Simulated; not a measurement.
# Pb6Tm2, PBE +U: a self-consistent calculation at fixed positions

Program: an electronic-structure code (development build), plane waves with its own PAW datasets. The cell is a known structure type with other elements put in, at an estimated volume. It was generated, and needn't be a real material.

## Input

Lengths are in Å, energies in eV and positions fractional. Keys for the starting density, mixing and convergence are left out.

```yaml
crystal:
  lattice:
    - [4.77861059, 0.0, 4.77861059]
    - [0.0, 4.77861059, 0.0]
    - [4.77861059, 0.0, -4.77861059]
  atoms:
    - { symbol: Pb, position: [0.25, 0.5, 0.75] }
    - { symbol: Pb, position: [0.75, 0.5, 0.25] }
    - { symbol: Pb, position: [0.0, 0.0, 0.5] }
    - { symbol: Pb, position: [0.5, 0.0, 0.0] }
    - { symbol: Pb, position: [0.25, 0.5, 0.25] }
    - { symbol: Pb, position: [0.75, 0.5, 0.75] }
    - { symbol: Tm, position: [0.0, 0.0, 0.0] }
    - { symbol: Tm, position: [0.5, 0.0, 0.5] }
kpoints:
  mp_grid: { grid: [3, 4, 3], shift: [0.5, 0.5, 0.5] }
magnetization:
  spin_polarized: false
scf:
  occupations: { method: fermi_dirac }
hamiltonian:
  pseudopotentials: { kind: paw }
  xc: pbe
  hubbard:
    projectors: all-electron-ortho-atomic
    sites: [{ species: Tm, l: f, u_eff: 6.23 }]
basis:
  ecutwfc: 420
```

## Result

- Free energy: -97259.3274 eV per cell, -12157.4159 eV per atom (its zero depends on the PAW datasets)
- Energy extrapolated to zero smearing: -97259.1740 eV per cell
- Valence electrons: 130
- k-points at the start of the run: 18 (the crystal's symmetry wasn't imposed)
- Spin: not polarised

Electrons near each atom are the smooth valence density's integral over a sphere (radii in Å: Pb 1.40, Tm 1.40). The spheres may overlap, only waves up to 11 Å⁻¹ are summed, and the values aren't ionic charges.

| Atom | Electrons |
|---|---|
| Pb 1 | 12.06 |
| Pb 2 | 12.06 |
| Pb 3 | 12.07 |
| Pb 4 | 12.07 |
| Pb 5 | 12.06 |
| Pb 6 | 12.06 |
| Tm 7 | 20.89 |
| Tm 8 | 20.89 |

Eigenvalues of the Hubbard occupation matrices (for one spin):

- Tm 7 4f: 0.41 0.99 0.99 1.00 1.00 1.00 1.00
- Tm 8 4f: 0.41 0.99 0.99 1.00 1.00 1.00 1.00

Long-wave Fourier components of the smooth valence density, as its integral over the cell times exp(-iG·r), in electrons:

| h k l | d, Å | Re | Im |
|---|---|---|---|
| 0 1 0 | 4.779 | 17.3 | 0.00 |
| 1 0 1 | 4.779 | 17.3 | 0.00 |
| 1 0 -1 | 4.779 | 17.3 | 0.00 |
| 0 0 2 | 3.379 | 16.8 | 0.00 |
| 1 1 1 | 3.379 | 16.7 | 0.00 |
| 1 1 -1 | 3.379 | 16.7 | 0.00 |
| 1 -1 1 | 3.379 | 16.7 | 0.00 |
| 1 -1 -1 | 3.379 | 16.7 | 0.00 |
| 2 0 0 | 3.379 | 16.8 | 0.00 |
| 0 1 2 | 2.759 | 70.8 | 0.00 |
| 0 1 -2 | 2.759 | 70.8 | 0.00 |
| 2 1 0 | 2.759 | 70.8 | 0.00 |
| 2 -1 0 | 2.759 | 70.8 | 0.00 |
| 0 2 0 | 2.389 | 61.0 | 0.00 |

This state isn't known to be the ground state.
